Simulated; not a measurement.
# C2H4, PBE: a self-consistent calculation at fixed positions

Program: an electronic-structure code (development build), plane waves with its own PAW datasets. The system is an isolated atom, molecule or cluster in a periodic box.

## Input

Lengths are in Å, energies in eV and positions fractional. Keys for the starting density, mixing and convergence are left out.

```yaml
crystal:
  lattice:
    - [12.753936, 0.0, 0.0]
    - [0.0, 13.053926, 0.0]
    - [0.0, 0.0, 12.195643]
  atoms:
    - { symbol: C, position: [0.498481885, 0.540698519, 0.532900852] }
    - { symbol: C, position: [0.497139467, 0.451303382, 0.478622115] }
    - { symbol: H, position: [0.571124233, 0.582372624, 0.536980013] }
    - { symbol: H, position: [0.427450557, 0.579135421, 0.552981567] }
    - { symbol: H, position: [0.572549443, 0.421843336, 0.447018433] }
    - { symbol: H, position: [0.430752276, 0.417627376, 0.462649781] }
kpoints:
  mp_grid: { grid: [1, 1, 1], shift: [0.0, 0.0, 0.0] }
magnetization:
  spin_polarized: false
scf:
  occupations: { method: fermi_dirac }
  lower_state_search: "off"
hamiltonian:
  pseudopotentials: { kind: paw }
  xc: pbe
basis:
  ecutwfc: 420
```

## Result

- Free energy: -564.9784 eV per cell, -94.1631 eV per atom (its zero depends on the PAW datasets)
- Energy extrapolated to zero smearing: -564.9784 eV per cell
- Valence electrons: 12
- k-points at the start of the run: 1
- Spin: not polarised

Electrons near each atom are the smooth valence density's integral over a sphere (radii in Å: C 1.06, H 0.66). The spheres may overlap, only waves up to 11 Å⁻¹ are summed, and the values aren't ionic charges.

| Atom | Electrons |
|---|---|
| C 1 | 4.59 |
| C 2 | 4.66 |
| H 3 | 0.89 |
| H 4 | 0.90 |
| H 5 | 0.85 |
| H 6 | 1.03 |

Long-wave Fourier components of the smooth valence density, as its integral over the cell times exp(-iG·r), in electrons:

| h k l | d, Å | Re | Im |
|---|---|---|---|
| 0 1 0 | 13.054 | -10.9 | -0.19 |
| 1 0 0 | 12.754 | -11.3 | -0.09 |
| 0 0 1 | 12.196 | -11.3 | 0.29 |
| 1 1 0 | 9.123 | 10.3 | 0.27 |
| 1 -1 0 | 9.123 | 10.3 | -0.10 |
| 0 1 1 | 8.912 | 9.48 | -0.09 |
| 0 1 -1 | 8.912 | 11.1 | 0.47 |
| 1 0 1 | 8.814 | 10.7 | -0.19 |
| 1 0 -1 | 8.814 | 10.6 | 0.37 |
| 1 1 1 | 7.305 | -9.02 | 0.00 |
| 1 1 -1 | 7.305 | -10.4 | -0.55 |
| 1 -1 1 | 7.305 | -10.5 | 0.37 |
| 1 -1 -1 | 7.305 | -8.93 | -0.16 |
| 0 2 0 | 6.527 | 8.01 | 0.30 |

This state isn't known to be the ground state.
